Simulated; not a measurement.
# Zn12P8, r2SCAN: a self-consistent calculation at fixed positions

Program: an electronic-structure code (development build), plane waves with its own PAW datasets. The cell is a slab in vacuum. It was generated, and needn't be a real material.

## Input

Lengths are in Å, energies in eV and positions fractional. Keys for the starting density, mixing and convergence are left out.

```yaml
crystal:
  lattice:
    - [5.754287, 0.0, 0.0]
    - [0.085512, 5.670191, 0.0]
    - [0.0, 0.0, 22.560788]
  atoms:
    - { symbol: Zn, position: [0.50365, 0.532081, 0.157204] }
    - { symbol: Zn, position: [0.51064, 0.586652, 0.411441] }
    - { symbol: Zn, position: [0.500686, 0.028504, 0.157392] }
    - { symbol: Zn, position: [0.508706, 0.091657, 0.409041] }
    - { symbol: Zn, position: [0.996408, 0.504314, 0.030971] }
    - { symbol: Zn, position: [0.00807, 0.565201, 0.283655] }
    - { symbol: Zn, position: [0.005785, 0.531981, 0.158903] }
    - { symbol: Zn, position: [0.004382, 0.591624, 0.410268] }
    - { symbol: Zn, position: [0.99576, 0.008357, 0.031883] }
    - { symbol: Zn, position: [0.003258, 0.061229, 0.283031] }
    - { symbol: Zn, position: [0.502253, 0.003747, 0.03124] }
    - { symbol: Zn, position: [0.513591, 0.072034, 0.28383] }
    - { symbol: P, position: [0.256189, 0.298977, 0.220086] }
    - { symbol: P, position: [0.259277, 0.356017, 0.474665] }
    - { symbol: P, position: [0.753668, 0.799251, 0.221452] }
    - { symbol: P, position: [0.75438, 0.863953, 0.472476] }
    - { symbol: P, position: [0.755674, 0.273331, 0.094943] }
    - { symbol: P, position: [0.755851, 0.33299, 0.346366] }
    - { symbol: P, position: [0.252563, 0.765403, 0.093649] }
    - { symbol: P, position: [0.252031, 0.827387, 0.34492] }
kpoints:
  mp_grid: { grid: [3, 3, 1], shift: [0.0, 0.5, 0.0] }
magnetization:
  spin_polarized: false
scf:
  occupations: { method: fermi_dirac, width: 0.0216 }
  lower_state_search: "off"
hamiltonian:
  pseudopotentials: { kind: paw }
  xc: r2scan
basis:
  ecutwfc: 500
```

## Result

- Free energy: -45976.8413 eV per cell, -2298.8421 eV per atom (its zero depends on the PAW datasets)
- Energy extrapolated to zero smearing: -45976.8326 eV per cell
- Valence electrons: 184
- k-points at the start of the run: 5
- Spin: not polarised

Electrons near each atom are the smooth valence density's integral over a sphere (radii in Å: Zn 1.40, P 1.39). The spheres may overlap, only waves up to 11 Å⁻¹ are summed, and the values aren't ionic charges.

| Atom | Electrons |
|---|---|
| Zn 1 | 11.31 |
| Zn 2 | 11.30 |
| Zn 3 | 11.28 |
| Zn 4 | 11.30 |
| Zn 5 | 11.02 |
| Zn 6 | 11.32 |
| Zn 7 | 11.31 |
| Zn 8 | 11.27 |
| Zn 9 | 11.08 |
| Zn 10 | 11.31 |
| Zn 11 | 10.99 |
| Zn 12 | 11.29 |
| P 13 | 4.68 |
| P 14 | 4.16 |
| P 15 | 4.60 |
| P 16 | 4.13 |
| P 17 | 4.57 |
| P 18 | 4.57 |
| P 19 | 4.61 |
| P 20 | 4.60 |

Long-wave Fourier components of the smooth valence density, as its integral over the cell times exp(-iG·r), in electrons:

| h k l | d, Å | Re | Im |
|---|---|---|---|
| 0 0 1 | 22.561 | 11.5 | -116 |
| 0 0 2 | 11.280 | 1.62 | 0.09 |
| 0 0 3 | 7.520 | 13.2 | -37.5 |
| 1 0 0 | 5.754 | 0.07 | 1.72 |
| 0 1 0 | 5.670 | 0.67 | 2.90 |
| 0 0 4 | 5.640 | 2.39 | 0.98 |
| 1 0 1 | 5.575 | 12.1 | 1.63 |
| 1 0 -1 | 5.575 | 10.6 | -2.20 |
| 0 1 1 | 5.499 | 10.8 | -0.88 |
| 0 1 -1 | 5.499 | 9.73 | -4.86 |
| 1 0 2 | 5.125 | -1.41 | 1.32 |
| 1 0 -2 | 5.125 | 0.42 | 0.51 |
| 0 1 2 | 5.066 | -0.20 | 5.94 |
| 0 1 -2 | 5.066 | 2.36 | 3.57 |

This state isn't known to be the ground state.
